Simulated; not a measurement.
# Ir2KO6Ag3, r2SCAN: a self-consistent calculation at fixed positions

Program: an electronic-structure code (development build), plane waves with its own PAW datasets. The cell is a known structure type with other elements put in, at an estimated volume. It was generated, and needn't be a real material.

## Input

Lengths are in Å, energies in eV and positions fractional. Keys for the starting density, mixing and convergence are left out.

```yaml
crystal:
  lattice:
    - [2.780323, 4.81212, 0.0]
    - [2.780323, -4.81212, 0.0]
    - [1.89281, 0.0, -6.572863]
  atoms:
    - { symbol: Ir, position: [0.3339, 0.6661, 0.0] }
    - { symbol: Ir, position: [0.6661, 0.3339, 0.0] }
    - { symbol: K, position: [0.0, 0.0, 0.0] }
    - { symbol: O, position: [0.405, 0.405, 0.81] }
    - { symbol: O, position: [0.595, 0.595, 0.19] }
    - { symbol: O, position: [0.727, 0.063, 0.834] }
    - { symbol: O, position: [0.937, 0.273, 0.166] }
    - { symbol: O, position: [0.273, 0.937, 0.166] }
    - { symbol: O, position: [0.063, 0.727, 0.834] }
    - { symbol: Ag, position: [0.832, 0.168, 0.5] }
    - { symbol: Ag, position: [0.168, 0.832, 0.5] }
    - { symbol: Ag, position: [0.5, 0.5, 0.5] }
kpoints:
  mp_grid: { grid: [4, 4, 3], shift: [0.0, 0.0, 0.5] }
magnetization:
  spin_polarized: false
scf:
  occupations: { method: cold, width: 0.0198 }
  lower_state_search: "off"
hamiltonian:
  pseudopotentials: { kind: paw }
  xc: r2scan
basis:
  ecutwfc: 500
```

## Result

- Free energy: -51650.7164 eV per cell, -4304.2264 eV per atom (its zero depends on the PAW datasets)
- Energy extrapolated to zero smearing: -51650.7159 eV per cell
- Valence electrons: 136
- k-points at the start of the run: 17
- Spin: not polarised

Electrons near each atom are the smooth valence density's integral over a sphere (radii in Å: Ir 1.40, K 1.40, O 0.95, Ag 1.40). The spheres may overlap, only waves up to 11 Å⁻¹ are summed, and the values aren't ionic charges.

| Atom | Electrons |
|---|---|
| Ir 1 | 15.69 |
| Ir 2 | 15.69 |
| K 3 | 8.60 |
| O 4 | 5.60 |
| O 5 | 5.60 |
| O 6 | 5.59 |
| O 7 | 5.59 |
| O 8 | 5.59 |
| O 9 | 5.59 |
| Ag 10 | 17.92 |
| Ag 11 | 17.92 |
| Ag 12 | 18.11 |

Long-wave Fourier components of the smooth valence density, as its integral over the cell times exp(-iG·r), in electrons:

| h k l | d, Å | Re | Im |
|---|---|---|---|
| 0 0 1 | 6.573 | 1.60 | 0.00 |
| 1 -1 0 | 4.812 | -6.95 | 0.00 |
| 0 1 0 | 4.672 | -7.11 | 0.00 |
| 1 0 0 | 4.672 | -7.11 | 0.00 |
| 0 1 1 | 4.335 | -4.96 | 0.00 |
| 1 0 1 | 4.335 | -4.96 | 0.00 |
| 1 -1 1 | 3.883 | -6.57 | 0.00 |
| 1 -1 -1 | 3.883 | -6.57 | 0.00 |
| 0 1 -1 | 3.436 | -4.25 | 0.00 |
| 1 0 -1 | 3.436 | -4.25 | 0.00 |
| 0 0 2 | 3.286 | 50.9 | 0.00 |
| 0 1 2 | 3.059 | -4.20 | 0.00 |
| 1 0 2 | 3.059 | -4.20 | 0.00 |
| 1 1 1 | 2.755 | -30.6 | 0.00 |

This state isn't known to be the ground state.
